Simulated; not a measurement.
# I2Pb2Se4Fe2, PBE: a self-consistent calculation at fixed positions

Program: an electronic-structure code (development build), plane waves with its own PAW datasets. The cell is a known structure type with other elements put in, then strained and with its atoms displaced. It was generated, and needn't be a real material.

## Input

Lengths are in Å, energies in eV and positions fractional. Keys for the starting density, mixing and convergence are left out.

```yaml
crystal:
  lattice:
    - [0.099476, 4.071214, 0.105961]
    - [6.54908, -1.871465, -0.109093]
    - [0.307053, -0.259719, -9.806061]
  atoms:
    - { symbol: I, position: [0.34907, 0.699066, 0.91438] }
    - { symbol: I, position: [0.662658, 0.246601, 0.083226] }
    - { symbol: Pb, position: [0.288283, 0.57806, 0.336488] }
    - { symbol: Pb, position: [0.680508, 0.448594, 0.680769] }
    - { symbol: Se, position: [0.066421, 0.148418, 0.742584] }
    - { symbol: Se, position: [0.847435, 0.846014, 0.262198] }
    - { symbol: Se, position: [0.349147, 0.738902, 0.553089] }
    - { symbol: Se, position: [0.652905, 0.295601, 0.44847] }
    - { symbol: Fe, position: [0.014841, 0.980788, 0.499296] }
    - { symbol: Fe, position: [0.970642, 0.010143, 0.991872] }
kpoints:
  mp_grid: { grid: [5, 3, 2], shift: [0.0, 0.5, 0.5] }
magnetization:
  spin_polarized: false
scf:
  occupations: { method: fermi_dirac }
  lower_state_search: "off"
hamiltonian:
  pseudopotentials: { kind: paw }
  xc: pbe
basis:
  ecutwfc: 420
```

## Result

- Free energy: -69674.0559 eV per cell, -6967.4056 eV per atom (its zero depends on the PAW datasets)
- Energy extrapolated to zero smearing: -69673.8600 eV per cell
- Valence electrons: 158
- k-points at the start of the run: 15
- Spin: not polarised

Electrons near each atom are the smooth valence density's integral over a sphere (radii in Å: I 1.40, Pb 1.40, Se 1.40, Fe 1.40). The spheres may overlap, only waves up to 11 Å⁻¹ are summed, and the values aren't ionic charges.

| Atom | Electrons |
|---|---|
| I 1 | 15.02 |
| I 2 | 15.05 |
| Pb 3 | 12.16 |
| Pb 4 | 12.03 |
| Se 5 | 14.91 |
| Se 6 | 14.96 |
| Se 7 | 15.17 |
| Se 8 | 15.02 |
| Fe 9 | 15.24 |
| Fe 10 | 15.20 |

Long-wave Fourier components of the smooth valence density, as its integral over the cell times exp(-iG·r), in electrons:

| h k l | d, Å | Re | Im |
|---|---|---|---|
| 0 0 1 | 9.793 | -15.4 | 1.78 |
| 0 1 0 | 6.587 | 14.9 | 2.77 |
| 0 1 1 | 5.575 | 17.5 | -6.99 |
| 0 1 -1 | 5.363 | 1.97 | -3.76 |
| 0 0 2 | 4.896 | 23.6 | 3.71 |
| 0 1 2 | 4.011 | 0.99 | -3.96 |
| 1 0 0 | 3.940 | 9.97 | 6.34 |
| 0 1 -2 | 3.853 | 29.5 | 3.93 |
| 1 -1 0 | 3.828 | 11.9 | 8.11 |
| 1 0 -1 | 3.706 | -12.8 | 1.85 |
| 1 -1 -1 | 3.643 | 4.76 | 6.81 |
| 1 0 1 | 3.606 | 19.7 | 6.85 |
| 1 -1 1 | 3.492 | -3.71 | 11.9 |
| 0 2 0 | 3.294 | -13.6 | -3.16 |

This state isn't known to be the ground state.
